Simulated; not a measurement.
# Mg8Pt4Si4, PBE: a self-consistent calculation at fixed positions

Program: an electronic-structure code (development build), plane waves with its own PAW datasets. The cell is a slab in vacuum. It was generated, and needn't be a real material.

## Input

Lengths are in Å, energies in eV and positions fractional. Keys for the starting density, mixing and convergence are left out.

```yaml
crystal:
  lattice:
    - [9.632383, 0.0, 0.0]
    - [-1.063761, -4.171878, 0.0]
    - [0.0, 0.0, 18.352559]
  atoms:
    - { symbol: Mg, position: [0.457782, 0.630284, 0.144673] }
    - { symbol: Mg, position: [0.30255, 0.043928, 0.330806] }
    - { symbol: Mg, position: [0.985192, 0.885665, 0.109482] }
    - { symbol: Mg, position: [0.826183, 0.305014, 0.305682] }
    - { symbol: Mg, position: [0.910818, 0.382331, 0.014568] }
    - { symbol: Mg, position: [0.749367, 0.789692, 0.203917] }
    - { symbol: Mg, position: [0.285564, 0.055188, 0.175341] }
    - { symbol: Mg, position: [0.119644, 0.456684, 0.362643] }
    - { symbol: Pt, position: [0.184469, 0.509851, 0.078475] }
    - { symbol: Pt, position: [0.026658, 0.920553, 0.268298] }
    - { symbol: Pt, position: [0.712335, 0.760254, 0.045967] }
    - { symbol: Pt, position: [0.559022, 0.172708, 0.235408] }
    - { symbol: Si, position: [0.238735, 0.042182, 0.016672] }
    - { symbol: Si, position: [0.074652, 0.444843, 0.209595] }
    - { symbol: Si, position: [0.662176, 0.240909, 0.110749] }
    - { symbol: Si, position: [0.491608, 0.653951, 0.293891] }
kpoints:
  mp_grid: { grid: [2, 4, 1], shift: [0.0, 0.0, 0.0] }
magnetization:
  spin_polarized: false
scf:
  occupations: { method: fermi_dirac, width: 0.1028 }
  lower_state_search: "off"
hamiltonian:
  pseudopotentials: { kind: paw }
  xc: pbe
basis:
  ecutwfc: 420
```

## Result

- Free energy: -68028.9148 eV per cell, -4251.8072 eV per atom (its zero depends on the PAW datasets)
- Energy extrapolated to zero smearing: -68028.8004 eV per cell
- Valence electrons: 168
- k-points at the start of the run: 6
- Spin: not polarised

Electrons near each atom are the smooth valence density's integral over a sphere (radii in Å: Mg 1.40, Pt 1.40, Si 1.40). The spheres may overlap, only waves up to 11 Å⁻¹ are summed, and the values aren't ionic charges.

| Atom | Electrons |
|---|---|
| Mg 1 | 9.05 |
| Mg 2 | 8.93 |
| Mg 3 | 9.05 |
| Mg 4 | 8.87 |
| Mg 5 | 8.86 |
| Mg 6 | 9.06 |
| Mg 7 | 9.05 |
| Mg 8 | 8.89 |
| Pt 9 | 17.03 |
| Pt 10 | 17.05 |
| Pt 11 | 16.91 |
| Pt 12 | 17.14 |
| Si 13 | 3.05 |
| Si 14 | 3.37 |
| Si 15 | 3.35 |
| Si 16 | 3.24 |

Long-wave Fourier components of the smooth valence density, as its integral over the cell times exp(-iG·r), in electrons:

| h k l | d, Å | Re | Im |
|---|---|---|---|
| 0 0 1 | 18.353 | 55.2 | -118 |
| 1 0 0 | 9.334 | 16.0 | -1.38 |
| 0 0 2 | 9.176 | -30.1 | -36.3 |
| 1 0 1 | 8.320 | -0.91 | 4.01 |
| 1 0 -1 | 8.320 | 7.84 | 15.5 |
| 1 0 2 | 6.544 | 14.4 | 11.2 |
| 1 0 -2 | 6.544 | 4.89 | -5.00 |
| 0 0 3 | 6.117 | 19.1 | -3.40 |
| 1 0 3 | 5.117 | 9.90 | -5.53 |
| 1 0 -3 | 5.117 | 35.8 | 14.1 |
| 2 0 0 | 4.667 | -5.65 | -15.5 |
| 0 0 4 | 4.588 | 12.2 | -34.6 |
| 2 0 1 | 4.523 | -23.2 | -10.1 |
| 2 0 -1 | 4.523 | -0.41 | 0.22 |

This state isn't known to be the ground state.
